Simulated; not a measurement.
# Mn3I6, a composed functional: a self-consistent calculation at fixed positions

Program: an electronic-structure code (development build), plane waves with its own PAW datasets. The cell is a slab in vacuum. It was generated, and needn't be a real material.

## Input

Lengths are in Å, energies in eV and positions fractional. Keys for the starting density, mixing and convergence are left out.

```yaml
crystal:
  lattice:
    - [6.611061, 0.0, 0.0]
    - [0.128759, -4.057539, 0.0]
    - [0.0, 0.0, 20.315553]
  atoms:
    - { symbol: Mn, position: [0.018775, 0.449732, 0.150805] }
    - { symbol: Mn, position: [0.011382, 0.964754, 0.318035] }
    - { symbol: Mn, position: [0.997281, 0.50361, 0.51025] }
    - { symbol: I, position: [0.242809, 0.896929, 0.079906] }
    - { symbol: I, position: [0.247522, 0.487541, 0.278069] }
    - { symbol: I, position: [0.255043, 0.984869, 0.441029] }
    - { symbol: I, position: [0.786754, 0.439303, 0.036645] }
    - { symbol: I, position: [0.724613, 0.925135, 0.219921] }
    - { symbol: I, position: [0.764641, 0.45195, 0.390078] }
kpoints:
  mp_grid: { grid: [3, 5, 1], shift: [0.5, 0.5, 0.0] }
magnetization:
  spin_polarized: false
scf:
  occupations: { method: fermi_dirac, width: 0.1264 }
  lower_state_search: "off"
hamiltonian:
  pseudopotentials: { kind: paw }
  xc: { exchange: { b88: 0.28, pbe: 0.72 }, correlation: pbe }
basis:
  ecutwfc: 420
```

## Result

- Free energy: -56809.7194 eV per cell, -6312.1910 eV per atom (its zero depends on the PAW datasets)
- Energy extrapolated to zero smearing: -56809.0449 eV per cell
- Valence electrons: 147
- k-points at the start of the run: 8
- Spin: not polarised

Electrons near each atom are the smooth valence density's integral over a sphere (radii in Å: Mn 1.40, I 1.40). The spheres may overlap, only waves up to 11 Å⁻¹ are summed, and the values aren't ionic charges.

| Atom | Electrons |
|---|---|
| Mn 1 | 13.88 |
| Mn 2 | 14.14 |
| Mn 3 | 13.81 |
| I 4 | 14.99 |
| I 5 | 15.08 |
| I 6 | 15.01 |
| I 7 | 15.00 |
| I 8 | 15.03 |
| I 9 | 15.03 |

Long-wave Fourier components of the smooth valence density, as its integral over the cell times exp(-iG·r), in electrons:

| h k l | d, Å | Re | Im |
|---|---|---|---|
| 0 0 1 | 20.316 | -9.52 | -86.3 |
| 0 0 2 | 10.158 | 8.25 | 1.05 |
| 0 0 3 | 6.772 | -0.75 | -23.4 |
| 1 0 0 | 6.608 | 43.8 | -2.92 |
| 1 0 1 | 6.284 | -10.6 | -13.9 |
| 1 0 -1 | 6.284 | -6.27 | 30.3 |
| 1 0 2 | 5.539 | 4.60 | -5.53 |
| 1 0 -2 | 5.539 | 6.16 | 2.67 |
| 0 0 4 | 5.079 | 12.0 | -12.3 |
| 1 0 3 | 4.729 | -12.9 | 5.55 |
| 1 0 -3 | 4.729 | -2.62 | 10.8 |
| 0 0 5 | 4.063 | -10.6 | -20.1 |
| 0 1 0 | 4.058 | -14.0 | 4.26 |
| 1 0 4 | 4.027 | -10.4 | -11.0 |

This state isn't known to be the ground state.
